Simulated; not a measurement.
# Ge3Hf4O16, r2SCAN: a self-consistent calculation at fixed positions

Program: an electronic-structure code (development build), plane waves with its own PAW datasets. The cell is a crystal's, with a point defect. It was generated, and needn't be a real material.

## Input

Lengths are in Å, energies in eV and positions fractional. Keys for the starting density, mixing and convergence are left out.

```yaml
crystal:
  lattice:
    - [-2.514184, 2.405239, 5.342747]
    - [4.960846, -0.047901, -0.009088]
    - [2.418383, 7.231133, -5.394261]
  atoms:
    - { symbol: Ge, position: [0.990694, 0.995172, 0.997211] }
    - { symbol: Ge, position: [0.516151, 8.2e-05, 0.505122] }
    - { symbol: Ge, position: [0.633313, 0.250551, 0.130844] }
    - { symbol: Hf, position: [0.26033, 0.501993, 0.256384] }
    - { symbol: Hf, position: [0.751224, 0.49611, 0.748648] }
    - { symbol: Hf, position: [0.367114, 0.744105, 0.872323] }
    - { symbol: Hf, position: [0.872, 0.745794, 0.3797] }
    - { symbol: O, position: [0.213306, 0.357171, 0.046053] }
    - { symbol: O, position: [0.719091, 0.348083, 0.548519] }
    - { symbol: O, position: [0.38987, 0.170308, 0.713277] }
    - { symbol: O, position: [0.885838, 0.15182, 0.222562] }
    - { symbol: O, position: [0.030698, 0.825351, 0.874018] }
    - { symbol: O, position: [0.54472, 0.812174, 0.378744] }
    - { symbol: O, position: [0.113658, 0.502846, 0.440264] }
    - { symbol: O, position: [0.615446, 0.502698, 0.954552] }
    - { symbol: O, position: [0.403489, 0.88735, 0.082436] }
    - { symbol: O, position: [0.915094, 0.902685, 0.581273] }
    - { symbol: O, position: [0.237468, 0.092134, 0.409102] }
    - { symbol: O, position: [0.756599, 0.102355, 0.912835] }
    - { symbol: O, position: [0.089011, 0.45015, 0.75113] }
    - { symbol: O, position: [0.584949, 0.438041, 0.249704] }
    - { symbol: O, position: [0.015582, 0.743343, 0.17758] }
    - { symbol: O, position: [0.50662, 0.753671, 0.67225] }
kpoints:
  mp_grid: { grid: [3, 4, 2], shift: [0.5, 0.5, 0.0] }
magnetization:
  spin_polarized: false
scf:
  occupations: { method: fermi_dirac }
  lower_state_search: "off"
hamiltonian:
  pseudopotentials: { kind: paw }
  xc: r2scan
total_charge: 2
basis:
  ecutwfc: 500
```

## Result

- Free energy: -84970.2370 eV per cell, -3694.3581 eV per atom (its zero depends on the PAW datasets)
- Energy extrapolated to zero smearing: -84969.9062 eV per cell
- Valence electrons: 240
- k-points at the start of the run: 12
- Spin: not polarised

Electrons near each atom are the smooth valence density's integral over a sphere (radii in Å: Ge 1.40, Hf 1.40, O 0.95). The spheres may overlap, only waves up to 11 Å⁻¹ are summed, and the values aren't ionic charges.

| Atom | Electrons |
|---|---|
| Ge 1 | 14.76 |
| Ge 2 | 14.57 |
| Ge 3 | 14.32 |
| Hf 4 | 23.99 |
| Hf 5 | 23.92 |
| Hf 6 | 23.89 |
| Hf 7 | 23.95 |
| O 8 | 5.72 |
| O 9 | 5.77 |
| O 10 | 5.42 |
| O 11 | 5.76 |
| O 12 | 5.77 |
| O 13 | 5.81 |
| O 14 | 5.43 |
| O 15 | 5.72 |
| O 16 | 5.72 |
| O 17 | 5.44 |
| O 18 | 5.64 |
| O 19 | 5.82 |
| O 20 | 5.49 |
| O 21 | 5.80 |
| O 22 | 5.71 |
| O 23 | 5.74 |

Long-wave Fourier components of the smooth valence density, as its integral over the cell times exp(-iG·r), in electrons:

| h k l | d, Å | Re | Im |
|---|---|---|---|
| 0 0 1 | 8.821 | 6.61 | -8.68 |
| 1 0 0 | 5.705 | -7.72 | 10.4 |
| 1 0 -1 | 5.351 | 12.7 | -2.95 |
| 1 -1 -1 | 4.507 | -19.8 | 30.8 |
| 0 1 0 | 4.494 | -20.8 | 30.4 |
| 0 0 2 | 4.410 | -18.7 | 30.3 |
| 1 0 1 | 4.375 | -17.1 | -28.9 |
| 1 -1 0 | 4.351 | -7.64 | -5.57 |
| 0 1 1 | 4.280 | -7.45 | -6.88 |
| 1 0 -2 | 3.927 | -7.20 | -7.37 |
| 0 1 -1 | 3.776 | 7.26 | -7.99 |
| 1 -1 -2 | 3.743 | 11.1 | -8.36 |
| 1 -1 1 | 3.490 | 10.7 | -3.22 |
| 0 1 2 | 3.422 | 10.8 | -1.17 |

This state isn't known to be the ground state.
